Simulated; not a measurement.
# Zn5O5Sb5Sc4Au4Si4, LDA: a self-consistent calculation at fixed positions

Program: an electronic-structure code (development build), plane waves with its own PAW datasets. The cell is a stack of two films. It was generated, and needn't be a real material.

## Input

Lengths are in Å, energies in eV and positions fractional. Keys for the starting density, mixing and convergence are left out.

```yaml
crystal:
  lattice:
    - [6.235867, 0.022292, 0.024771]
    - [0.014673, 4.147475, -0.023363]
    - [0.070459, -0.100962, 17.835163]
  atoms:
    - { symbol: Zn, position: [0.093971, 0.753396, 0.044287] }
    - { symbol: Zn, position: [0.589916, 0.257757, 0.14187] }
    - { symbol: Zn, position: [0.084236, 0.748813, 0.234762] }
    - { symbol: Zn, position: [0.589866, 0.243381, 0.327766] }
    - { symbol: Zn, position: [0.098383, 0.736677, 0.420359] }
    - { symbol: O, position: [0.601705, 0.756937, 0.046008] }
    - { symbol: O, position: [0.094412, 0.259064, 0.137882] }
    - { symbol: O, position: [0.604681, 0.728405, 0.233585] }
    - { symbol: O, position: [0.093348, 0.243141, 0.325025] }
    - { symbol: O, position: [0.604709, 0.737141, 0.424537] }
    - { symbol: Sb, position: [0.340438, 0.240486, 0.043891] }
    - { symbol: Sb, position: [0.853339, 0.733572, 0.144176] }
    - { symbol: Sb, position: [0.345037, 0.24068, 0.234533] }
    - { symbol: Sb, position: [0.851546, 0.752946, 0.323606] }
    - { symbol: Sb, position: [0.353267, 0.265824, 0.422375] }
    - { symbol: Sc, position: [0.378915, 0.141925, 0.612217] }
    - { symbol: Sc, position: [0.387984, 0.644558, 0.850644] }
    - { symbol: Au, position: [0.083905, 0.651577, 0.693869] }
    - { symbol: Au, position: [0.088876, 0.148109, 0.938368] }
    - { symbol: Au, position: [0.669763, 0.65179, 0.694657] }
    - { symbol: Au, position: [0.657061, 0.152019, 0.939583] }
    - { symbol: Sc, position: [0.876411, 0.150382, 0.609549] }
    - { symbol: Sc, position: [0.883607, 0.625946, 0.853099] }
    - { symbol: Si, position: [0.168787, 0.661528, 0.528268] }
    - { symbol: Si, position: [0.17388, 0.163177, 0.774075] }
    - { symbol: Si, position: [0.572893, 0.656063, 0.528553] }
    - { symbol: Si, position: [0.59131, 0.158735, 0.775222] }
kpoints:
  mp_grid: { grid: [3, 4, 1], shift: [0.5, 0.0, 0.5] }
magnetization:
  spin_polarized: false
scf:
  occupations: { method: fermi_dirac, width: 0.0586 }
  lower_state_search: "off"
hamiltonian:
  pseudopotentials: { kind: paw }
  xc: lda
basis:
  ecutwfc: 420
```

## Result

- Free energy: -112921.7927 eV per cell, -4182.2886 eV per atom (its zero depends on the PAW datasets)
- Energy extrapolated to zero smearing: -112921.7036 eV per cell
- Valence electrons: 301
- k-points at the start of the run: 7
- Spin: not polarised

Electrons near each atom are the smooth valence density's integral over a sphere (radii in Å: Zn 1.40, O 0.95, Sb 1.40, Sc 1.40, Au 1.40, Si 1.40). The spheres may overlap, only waves up to 11 Å⁻¹ are summed, and the values aren't ionic charges.

| Atom | Electrons |
|---|---|
| Zn 1 | 11.58 |
| Zn 2 | 11.81 |
| Zn 3 | 12.16 |
| Zn 4 | 11.91 |
| Zn 5 | 11.91 |
| O 6 | 5.41 |
| O 7 | 5.54 |
| O 8 | 5.55 |
| O 9 | 5.53 |
| O 10 | 5.57 |
| Sb 11 | 13.40 |
| Sb 12 | 13.47 |
| Sb 13 | 13.45 |
| Sb 14 | 13.52 |
| Sb 15 | 13.33 |
| Sc 16 | 9.55 |
| Sc 17 | 9.55 |
| Au 18 | 18.02 |
| Au 19 | 18.07 |
| Au 20 | 18.03 |
| Au 21 | 17.87 |
| Sc 22 | 9.50 |
| Sc 23 | 9.52 |
| Si 24 | 3.66 |
| Si 25 | 3.31 |
| Si 26 | 3.45 |
| Si 27 | 3.34 |

Long-wave Fourier components of the smooth valence density, as its integral over the cell times exp(-iG·r), in electrons:

| h k l | d, Å | Re | Im |
|---|---|---|---|
| 0 0 1 | 17.834 | 23.1 | -21.6 |
| 0 0 2 | 8.917 | -15.5 | -0.93 |
| 1 0 0 | 6.236 | 7.08 | -4.02 |
| 0 0 3 | 5.945 | 37.6 | 2.58 |
| 1 0 1 | 5.901 | -2.68 | 8.32 |
| 1 0 -1 | 5.872 | 11.7 | -1.99 |
| 1 0 2 | 5.129 | -1.94 | -18.9 |
| 1 0 -2 | 5.091 | -8.92 | -14.9 |
| 0 0 4 | 4.458 | -22.4 | 36.2 |
| 1 0 3 | 4.320 | -0.57 | 8.91 |
| 1 0 -3 | 4.286 | 16.4 | 0.30 |
| 0 1 0 | 4.147 | -3.02 | 3.19 |
| 0 1 -1 | 4.050 | 23.3 | -8.83 |
| 0 1 1 | 4.029 | 0.48 | -25.2 |

This state isn't known to be the ground state.
